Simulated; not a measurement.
# As2Cs2H4O8, PBE: a self-consistent calculation at fixed positions

Program: an electronic-structure code (development build), plane waves with its own PAW datasets. The cell is disordered. It was generated, and needn't be a real material.

## Input

Lengths are in Å, energies in eV and positions fractional. Keys for the starting density, mixing and convergence are left out.

```yaml
crystal:
  lattice:
    - [6.605169, 0.564245, -1.855659]
    - [0.551849, 7.417541, 0.05349]
    - [0.743524, -0.921407, 5.57426]
  atoms:
    - { symbol: As, position: [0.454891, 0.740758, 0.356558] }
    - { symbol: As, position: [0.996124, 0.448796, 0.781314] }
    - { symbol: Cs, position: [0.451432, 0.170381, 0.695494] }
    - { symbol: Cs, position: [0.916171, 0.966883, 0.249024] }
    - { symbol: H, position: [0.142204, 0.403744, 0.299553] }
    - { symbol: H, position: [0.762039, 0.689749, 0.452881] }
    - { symbol: H, position: [0.762574, 0.608202, 0.182741] }
    - { symbol: H, position: [0.550556, 0.443876, 0.423475] }
    - { symbol: O, position: [0.286612, 0.541732, 0.487398] }
    - { symbol: O, position: [0.802772, 0.358497, 0.033606] }
    - { symbol: O, position: [0.679075, 0.575772, 0.645977] }
    - { symbol: O, position: [0.097954, 0.976443, 0.787263] }
    - { symbol: O, position: [0.135746, 0.246226, 0.056107] }
    - { symbol: O, position: [0.262358, 0.775291, 0.945329] }
    - { symbol: O, position: [0.086104, 0.703146, 0.650907] }
    - { symbol: O, position: [0.54732, 0.471382, 0.131809] }
kpoints:
  mp_grid: { grid: [3, 3, 3], shift: [0.5, 0.5, 0.0] }
magnetization:
  spin_polarized: false
scf:
  occupations: { method: gaussian, width: 0.093 }
  lower_state_search: "off"
hamiltonian:
  pseudopotentials: { kind: paw }
  xc: pbe
basis:
  ecutwfc: 420
```

## Result

- Free energy: -25629.4021 eV per cell, -1601.8376 eV per atom (its zero depends on the PAW datasets)
- Energy extrapolated to zero smearing: -25629.3784 eV per cell
- Valence electrons: 100
- k-points at the start of the run: 14
- Spin: not polarised

Electrons near each atom are the smooth valence density's integral over a sphere (radii in Å: As 1.40, Cs 1.40, H 0.66, O 0.95). The spheres may overlap, only waves up to 11 Å⁻¹ are summed, and the values aren't ionic charges.

| Atom | Electrons |
|---|---|
| As 1 | 13.48 |
| As 2 | 13.39 |
| Cs 3 | 6.68 |
| Cs 4 | 6.69 |
| H 5 | 0.41 |
| H 6 | 0.49 |
| H 7 | 0.44 |
| H 8 | 0.42 |
| O 9 | 5.33 |
| O 10 | 5.27 |
| O 11 | 5.38 |
| O 12 | 5.22 |
| O 13 | 5.32 |
| O 14 | 5.22 |
| O 15 | 5.24 |
| O 16 | 5.31 |

Long-wave Fourier components of the smooth valence density, as its integral over the cell times exp(-iG·r), in electrons:

| h k l | d, Å | Re | Im |
|---|---|---|---|
| 0 1 0 | 7.296 | -20.8 | 10.0 |
| 1 0 0 | 6.745 | 5.25 | -10.2 |
| 0 0 1 | 5.589 | -0.07 | 8.55 |
| 1 1 0 | 5.314 | 9.42 | -17.0 |
| 0 1 -1 | 4.730 | -4.93 | -10.5 |
| 1 -1 0 | 4.656 | -5.74 | 4.75 |
| 1 0 -1 | 4.615 | 8.63 | -16.8 |
| 1 1 -1 | 4.293 | 6.50 | 7.15 |
| 0 1 1 | 4.192 | 8.93 | -23.2 |
| 1 0 1 | 4.047 | 17.8 | 21.4 |
| 0 2 0 | 3.648 | 1.41 | 3.52 |
| 1 -1 -1 | 3.599 | -20.8 | 8.32 |
| 1 -1 1 | 3.556 | 14.9 | -21.7 |
| 1 1 1 | 3.523 | -2.21 | -22.2 |

This state isn't known to be the ground state.
